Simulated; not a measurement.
# Sc2Al2O2C, r2SCAN: a self-consistent calculation at fixed positions

Program: an electronic-structure code (development build), plane waves with its own PAW datasets. The cell is a crystal's, with a point defect. It was generated, and needn't be a real material.

## Input

Lengths are in Å, energies in eV and positions fractional. Keys for the starting density, mixing and convergence are left out.

```yaml
crystal:
  lattice:
    - [1.565666, 2.734784, -0.038203]
    - [-1.574819, 2.740069, -0.018273]
    - [-0.058321, -1.925361, 9.771584]
  atoms:
    - { symbol: Sc, position: [0.016635, 0.984778, 0.999698] }
    - { symbol: Sc, position: [0.525884, 0.488122, 0.50096] }
    - { symbol: Al, position: [0.730894, 0.749441, 0.214637] }
    - { symbol: Al, position: [0.265452, 0.243952, 0.778968] }
    - { symbol: O, position: [0.211235, 0.180722, 0.599454] }
    - { symbol: O, position: [0.812883, 0.792343, 0.397333] }
    - { symbol: C, position: [0.381836, 0.379112, 0.143025] }
kpoints:
  mp_grid: { grid: [7, 7, 2], shift: [0.5, 0.0, 0.5] }
magnetization:
  spin_polarized: false
scf:
  occupations: { method: fermi_dirac }
  lower_state_search: "off"
hamiltonian:
  pseudopotentials: { kind: paw }
  xc: r2scan
basis:
  ecutwfc: 500
```

## Result

- Free energy: -6758.5373 eV per cell, -965.5053 eV per atom (its zero depends on the PAW datasets)
- Energy extrapolated to zero smearing: -6758.4883 eV per cell
- Valence electrons: 44
- k-points at the start of the run: 49
- Spin: not polarised

Electrons near each atom are the smooth valence density's integral over a sphere (radii in Å: Sc 1.40, Al 1.40, O 0.95, C 1.06). The spheres may overlap, only waves up to 11 Å⁻¹ are summed, and the values aren't ionic charges.

| Atom | Electrons |
|---|---|
| Sc 1 | 9.96 |
| Sc 2 | 10.30 |
| Al 3 | 3.61 |
| Al 4 | 2.73 |
| O 5 | 5.93 |
| O 6 | 5.90 |
| C 7 | 4.13 |

Long-wave Fourier components of the smooth valence density, as its integral over the cell times exp(-iG·r), in electrons:

| h k l | d, Å | Re | Im |
|---|---|---|---|
| 0 0 1 | 9.751 | -5.85 | -2.99 |
| 0 0 2 | 4.875 | 16.6 | -3.37 |
| 0 0 3 | 3.250 | -0.48 | -1.01 |
| 1 1 -1 | 2.730 | 0.56 | 1.95 |
| 0 1 0 | 2.716 | 1.32 | -1.18 |
| 1 0 0 | 2.703 | 1.01 | -1.39 |
| 1 0 -1 | 2.684 | 4.13 | -3.22 |
| 0 1 -1 | 2.682 | 4.10 | -1.82 |
| 1 1 0 | 2.680 | 4.46 | 1.67 |
| 1 1 -2 | 2.581 | 12.3 | -0.87 |
| 0 1 1 | 2.557 | 11.4 | 1.43 |
| 1 0 1 | 2.532 | 11.5 | -1.29 |
| 1 0 -2 | 2.486 | 9.50 | -1.74 |
| 0 1 -2 | 2.472 | 9.41 | -0.62 |

This state isn't known to be the ground state.
